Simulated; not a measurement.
# Zn2Li2N4H8, r2SCAN: a self-consistent calculation at fixed positions

Program: an electronic-structure code (development build), plane waves with its own PAW datasets. The cell is a known structure type with other elements put in, then strained and with its atoms displaced. It was generated, and needn't be a real material.

## Input

Lengths are in Å, energies in eV and positions fractional. Keys for the starting density, mixing and convergence are left out.

```yaml
crystal:
  lattice:
    - [3.907977, 0.072915, -0.062826]
    - [0.119258, 6.478623, -0.001906]
    - [-1.156393, -0.021565, 6.8104]
  atoms:
    - { symbol: Zn, position: [0.778444, 0.957171, 0.551494] }
    - { symbol: Zn, position: [0.249917, 0.458854, 0.453495] }
    - { symbol: Li, position: [0.773369, 0.327861, 0.633207] }
    - { symbol: Li, position: [0.216638, 0.821005, 0.384503] }
    - { symbol: "N", position: [0.836168, 0.826805, 0.822563] }
    - { symbol: "N", position: [0.144239, 0.335049, 0.189851] }
    - { symbol: H, position: [0.827298, 0.69159, 0.810848] }
    - { symbol: H, position: [0.190286, 0.193384, 0.188978] }
    - { symbol: H, position: [0.04522, 0.873641, 0.882294] }
    - { symbol: H, position: [0.961311, 0.367363, 0.121927] }
    - { symbol: "N", position: [0.608607, 0.910187, 0.932233] }
    - { symbol: "N", position: [0.384523, 0.406259, 0.065522] }
    - { symbol: H, position: [0.60402, 0.035655, 0.91356] }
    - { symbol: H, position: [0.400081, 0.543636, 0.079489] }
    - { symbol: H, position: [0.740599, 0.881141, 0.056852] }
    - { symbol: H, position: [0.24684, 0.383356, 0.94557] }
kpoints:
  mp_grid: { grid: [5, 3, 3], shift: [0.0, 0.5, 0.0] }
magnetization:
  spin_polarized: false
scf:
  occupations: { method: fermi_dirac }
  lower_state_search: "off"
hamiltonian:
  pseudopotentials: { kind: paw }
  xc: r2scan
basis:
  ecutwfc: 500
```

## Result

- Free energy: -8720.3263 eV per cell, -545.0204 eV per atom (its zero depends on the PAW datasets)
- Energy extrapolated to zero smearing: -8720.3086 eV per cell
- Valence electrons: 58
- k-points at the start of the run: 23
- Spin: not polarised

Electrons near each atom are the smooth valence density's integral over a sphere (radii in Å: Zn 1.40, Li 1.40, N 1.02, H 0.66). The spheres may overlap, only waves up to 11 Å⁻¹ are summed, and the values aren't ionic charges.

| Atom | Electrons |
|---|---|
| Zn 1 | 11.28 |
| Zn 2 | 11.35 |
| Li 3 | 2.71 |
| Li 4 | 2.73 |
| N 5 | 5.97 |
| N 6 | 5.84 |
| H 7 | 1.27 |
| H 8 | 1.15 |
| H 9 | 1.22 |
| H 10 | 1.51 |
| N 11 | 5.95 |
| N 12 | 5.70 |
| H 13 | 1.44 |
| H 14 | 1.23 |
| H 15 | 1.16 |
| H 16 | 1.21 |

Long-wave Fourier components of the smooth valence density, as its integral over the cell times exp(-iG·r), in electrons:

| h k l | d, Å | Re | Im |
|---|---|---|---|
| 0 0 1 | 6.791 | -7.84 | 0.47 |
| 0 1 0 | 6.475 | -0.24 | 0.21 |
| 0 1 1 | 4.687 | -8.71 | 11.7 |
| 0 1 -1 | 4.686 | 9.16 | -11.8 |
| 1 0 0 | 3.840 | 1.35 | -0.02 |
| 1 0 -1 | 3.641 | 10.9 | 0.53 |
| 0 0 2 | 3.396 | 15.8 | -0.02 |
| 1 1 0 | 3.357 | -9.45 | 23.7 |
| 1 -1 0 | 3.252 | 11.5 | 22.8 |
| 0 2 0 | 3.238 | 12.3 | 25.6 |
| 1 1 -1 | 3.221 | -1.80 | -9.58 |
| 1 -1 -1 | 3.128 | -1.48 | -8.68 |
| 1 0 1 | 3.108 | -20.3 | 0.46 |
| 0 1 2 | 3.007 | -8.89 | 0.69 |

This state isn't known to be the ground state.
